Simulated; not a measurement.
# Ru2SiIn2, a composed functional: a self-consistent calculation at fixed positions

Program: an electronic-structure code (development build), plane waves with its own PAW datasets. The cell is a known structure type with other elements put in, at an estimated volume. It was generated, and needn't be a real material.

## Input

Lengths are in Å, energies in eV and positions fractional. Keys for the starting density, mixing and convergence are left out.

```yaml
crystal:
  lattice:
    - [0.0, 4.331461, 0.0]
    - [4.331461, 0.0, 0.0]
    - [2.16573, 2.16573, -5.091473]
  atoms:
    - { symbol: Ru, position: [0.75, 0.25, 0.5] }
    - { symbol: Ru, position: [0.25, 0.75, 0.5] }
    - { symbol: Si, position: [0.0, 0.0, 0.0] }
    - { symbol: In, position: [0.375, 0.375, 0.25] }
    - { symbol: In, position: [0.625, 0.625, 0.75] }
kpoints:
  mp_grid: { grid: [3, 3, 2], shift: [0, 0, 0] }
magnetization:
  spin_polarized: false
scf:
  occupations: { method: fermi_dirac, width: 0.017 }
hamiltonian:
  pseudopotentials: { kind: paw }
  xc:
    exchange: pbe
    correlation: pbe
    exx: [{ coeff: 0.4, omega: 0.836 }, { coeff: 0.04 }]
basis:
  ecutwfc: 420
```

## Result

The hybrid ran on the mesh above. Its free energy and density were then corrected to a 5×5×4 mesh, by adding the change that a PBE run showed between the two meshes.

- Free energy: -23601.6203 eV per cell, -4720.3241 eV per atom (its zero depends on the PAW datasets)
- Valence electrons: 62
- k-points at the start of the run: 8
- Spin: not polarised

Electrons near each atom are the smooth valence density's integral over a sphere (radii in Å: Ru 1.40, Si 1.40, In 1.40). The spheres may overlap, only waves up to 11 Å⁻¹ are summed, and the values aren't ionic charges.

| Atom | Electrons |
|---|---|
| Ru 1 | 15.28 |
| Ru 2 | 15.28 |
| Si 3 | 2.62 |
| In 4 | 11.98 |
| In 5 | 11.98 |

Long-wave Fourier components of the smooth valence density, as its integral over the cell times exp(-iG·r), in electrons:

| h k l | d, Å | Re | Im |
|---|---|---|---|
| 0 0 1 | 5.091 | -24.2 | 0.00 |
| 0 1 1 | 3.986 | -11.3 | 0.00 |
| 1 0 1 | 3.986 | -11.3 | 0.00 |
| 0 1 0 | 3.986 | -11.3 | 0.00 |
| 1 0 0 | 3.986 | -11.3 | 0.00 |
| 1 1 1 | 3.063 | -3.40 | 0.00 |
| 1 -1 0 | 3.063 | -3.43 | 0.00 |
| 0 1 2 | 2.672 | 10.2 | 0.00 |
| 1 0 2 | 2.672 | 10.2 | 0.00 |
| 0 1 -1 | 2.672 | 10.2 | 0.00 |
| 1 0 -1 | 2.672 | 10.2 | 0.00 |
| 1 1 2 | 2.624 | 17.4 | 0.00 |
| 1 1 0 | 2.624 | 17.4 | 0.00 |
| 1 -1 1 | 2.624 | 17.4 | 0.00 |

This state isn't known to be the ground state.
